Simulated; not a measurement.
# SiH4, a composed functional: a self-consistent calculation at fixed positions

Program: an electronic-structure code (development build), plane waves with its own PAW datasets. The system is an isolated atom, molecule or cluster in a periodic box.

## Input

Lengths are in Å, energies in eV and positions fractional. Keys for the starting density, mixing and convergence are left out.

```yaml
crystal:
  lattice:
    - [10.064359, 0.0, 0.0]
    - [0.0, 10.606748, 0.0]
    - [0.0, 0.0, 10.597845]
  atoms:
    - { symbol: Si, position: [0.500145622, 0.498521463, 0.502272787] }
    - { symbol: H, position: [0.579560034, 0.393686354, 0.52477768] }
    - { symbol: H, position: [0.426559441, 0.48465335, 0.394017098] }
    - { symbol: H, position: [0.414902909, 0.523725828, 0.605982902] }
    - { symbol: H, position: [0.585097091, 0.606313646, 0.488491724] }
kpoints:
  mp_grid: { grid: [1, 1, 1], shift: [0.0, 0.0, 0.0] }
magnetization:
  spin_polarized: false
scf:
  occupations: { method: methfessel_paxton, width: 0.0518 }
  lower_state_search: "off"
hamiltonian:
  pseudopotentials: { kind: paw }
  xc: { exchange: r2scan, correlation: pbesol }
basis:
  ecutwfc: 500
```

## Result

- Free energy: -705.9110 eV per cell, -141.1822 eV per atom (its zero depends on the PAW datasets)
- Energy extrapolated to zero smearing: -705.9110 eV per cell
- Valence electrons: 8
- k-points at the start of the run: 1
- Spin: not polarised

Electrons near each atom are the smooth valence density's integral over a sphere (radii in Å: Si 1.40, H 0.66). The spheres may overlap, only waves up to 11 Å⁻¹ are summed, and the values aren't ionic charges.

| Atom | Electrons |
|---|---|
| Si 1 | 4.37 |
| H 2 | 0.79 |
| H 3 | 0.81 |
| H 4 | 0.78 |
| H 5 | 0.77 |

Long-wave Fourier components of the smooth valence density, as its integral over the cell times exp(-iG·r), in electrons:

| h k l | d, Å | Re | Im |
|---|---|---|---|
| 0 1 0 | 10.607 | -7.05 | 0.04 |
| 0 0 1 | 10.598 | -7.06 | 0.14 |
| 1 0 0 | 10.064 | -6.94 | 0.04 |
| 0 1 1 | 7.497 | 6.18 | -0.14 |
| 0 1 -1 | 7.497 | 6.20 | 0.08 |
| 1 1 0 | 7.301 | 6.14 | 0.16 |
| 1 -1 0 | 7.301 | 6.13 | 0.18 |
| 1 0 1 | 7.298 | 6.14 | -0.34 |
| 1 0 -1 | 7.298 | 6.13 | -0.15 |
| 1 1 1 | 6.012 | -5.39 | 0.26 |
| 1 1 -1 | 6.012 | -5.39 | -0.17 |
| 1 -1 1 | 6.012 | -5.40 | -0.05 |
| 1 -1 -1 | 6.012 | -5.37 | 0.09 |
| 0 2 0 | 5.303 | 4.79 | -0.06 |

This state isn't known to be the ground state.
